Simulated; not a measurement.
# Co4Pb4, r2SCAN: a self-consistent calculation at fixed positions

Program: an electronic-structure code (development build), plane waves with its own PAW datasets. The cell is a known structure type with other elements put in, then strained and with its atoms displaced. It was generated, and needn't be a real material.

## Input

Lengths are in Å, energies in eV and positions fractional. Keys for the starting density, mixing and convergence are left out.

```yaml
crystal:
  lattice:
    - [5.957808, -0.078067, 0.111681]
    - [-0.050375, 3.908938, -0.007765]
    - [0.121003, -0.013039, 6.759195]
  atoms:
    - { symbol: Co, position: [0.000514, 0.248315, 0.178003] }
    - { symbol: Co, position: [0.444721, 0.790271, 0.649492] }
    - { symbol: Co, position: [0.498649, 0.197087, 0.312276] }
    - { symbol: Co, position: [0.958924, 0.771064, 0.810677] }
    - { symbol: Pb, position: [0.323119, 0.736267, 0.056684] }
    - { symbol: Pb, position: [0.261188, 0.260041, 0.573078] }
    - { symbol: Pb, position: [0.85129, 0.728536, 0.38541] }
    - { symbol: Pb, position: [0.684747, 0.268184, 0.943273] }
kpoints:
  mp_grid: { grid: [3, 5, 3], shift: [0.0, 0.0, 0.0] }
magnetization:
  spin_polarized: false
scf:
  occupations: { method: fermi_dirac }
  lower_state_search: "off"
hamiltonian:
  pseudopotentials: { kind: paw }
  xc: r2scan
basis:
  ecutwfc: 500
```

## Result

- Free energy: -68201.6977 eV per cell, -8525.2122 eV per atom (its zero depends on the PAW datasets)
- Energy extrapolated to zero smearing: -68201.5184 eV per cell
- Valence electrons: 124
- k-points at the start of the run: 23
- Spin: not polarised

Electrons near each atom are the smooth valence density's integral over a sphere (radii in Å: Co 1.39, Pb 1.40). The spheres may overlap, only waves up to 11 Å⁻¹ are summed, and the values aren't ionic charges.

| Atom | Electrons |
|---|---|
| Co 1 | 16.66 |
| Co 2 | 16.84 |
| Co 3 | 16.76 |
| Co 4 | 16.32 |
| Pb 5 | 12.12 |
| Pb 6 | 12.49 |
| Pb 7 | 12.11 |
| Pb 8 | 12.24 |

Long-wave Fourier components of the smooth valence density, as its integral over the cell times exp(-iG·r), in electrons:

| h k l | d, Å | Re | Im |
|---|---|---|---|
| 0 0 1 | 6.756 | 0.12 | -4.04 |
| 1 0 0 | 5.953 | -3.29 | -3.53 |
| 1 0 1 | 4.550 | 17.5 | 5.82 |
| 1 0 -1 | 4.388 | 9.69 | 9.26 |
| 0 1 0 | 3.908 | 6.45 | 0.13 |
| 0 1 -1 | 3.387 | 28.2 | -3.07 |
| 0 1 1 | 3.378 | -34.6 | -1.85 |
| 0 0 2 | 3.378 | -12.6 | -2.93 |
| 1 -1 0 | 3.307 | -6.64 | -6.25 |
| 1 1 0 | 3.229 | -4.50 | 3.51 |
| 1 -1 1 | 2.997 | -13.2 | 5.68 |
| 1 0 2 | 2.985 | -35.5 | 1.43 |
| 2 0 0 | 2.977 | 26.6 | 23.2 |
| 1 -1 -1 | 2.943 | -16.7 | 1.61 |

This state isn't known to be the ground state.
